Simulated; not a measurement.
# Cd2F4, PBE: a self-consistent calculation at fixed positions

Program: an electronic-structure code (development build), plane waves with its own PAW datasets. The cell is a known structure type with other elements put in, at an estimated volume. It was generated, and needn't be a real material.

## Input

Lengths are in Å, energies in eV and positions fractional. Keys for the starting density, mixing and convergence are left out.

```yaml
crystal:
  lattice:
    - [5.04405, 0.0, 0.0]
    - [0.0, 5.04405, 0.0]
    - [0.0, 0.0, 3.359769]
  atoms:
    - { symbol: Cd, position: [0.0, 0.0, 0.0] }
    - { symbol: Cd, position: [0.5, 0.5, 0.5] }
    - { symbol: F, position: [0.3024, 0.3024, 0.0] }
    - { symbol: F, position: [0.1976, 0.8024, 0.5] }
    - { symbol: F, position: [0.6976, 0.6976, 0.0] }
    - { symbol: F, position: [0.8024, 0.1976, 0.5] }
kpoints:
  mp_grid: { grid: [4, 4, 5], shift: [0.5, 0.5, 0.0] }
magnetization:
  spin_polarized: false
scf:
  occupations: { method: gaussian, width: 0.0831 }
  lower_state_search: "off"
hamiltonian:
  pseudopotentials: { kind: paw }
  xc: pbe
basis:
  ecutwfc: 420
```

## Result

- Free energy: -19743.9538 eV per cell, -3290.6590 eV per atom (its zero depends on the PAW datasets)
- Energy extrapolated to zero smearing: -19743.9538 eV per cell
- Valence electrons: 68
- k-points at the start of the run: 9
- Spin: not polarised

Electrons near each atom are the smooth valence density's integral over a sphere (radii in Å: Cd 1.40, F 0.96). The spheres may overlap, only waves up to 11 Å⁻¹ are summed, and the values aren't ionic charges.

| Atom | Electrons |
|---|---|
| Cd 1 | 18.79 |
| Cd 2 | 18.79 |
| F 3 | 6.73 |
| F 4 | 6.73 |
| F 5 | 6.73 |
| F 6 | 6.73 |

Long-wave Fourier components of the smooth valence density, as its integral over the cell times exp(-iG·r), in electrons:

| h k l | d, Å | Re | Im |
|---|---|---|---|
| 1 1 0 | 3.567 | 32.1 | 0.00 |
| 1 -1 0 | 3.567 | 32.1 | 0.00 |
| 0 1 1 | 2.796 | 18.8 | 0.00 |
| 0 1 -1 | 2.796 | 18.8 | 0.00 |
| 1 0 1 | 2.796 | 18.8 | 0.00 |
| 1 0 -1 | 2.796 | 18.8 | 0.00 |
| 0 2 0 | 2.522 | 8.19 | 0.00 |
| 2 0 0 | 2.522 | 8.19 | 0.00 |
| 1 1 1 | 2.446 | -17.3 | 0.00 |
| 1 1 -1 | 2.446 | -17.3 | 0.00 |
| 1 -1 1 | 2.446 | 17.3 | 0.00 |
| 1 -1 -1 | 2.446 | 17.3 | 0.00 |
| 1 2 0 | 2.256 | 10.5 | 0.00 |
| 1 -2 0 | 2.256 | -10.5 | 0.00 |

This state isn't known to be the ground state.
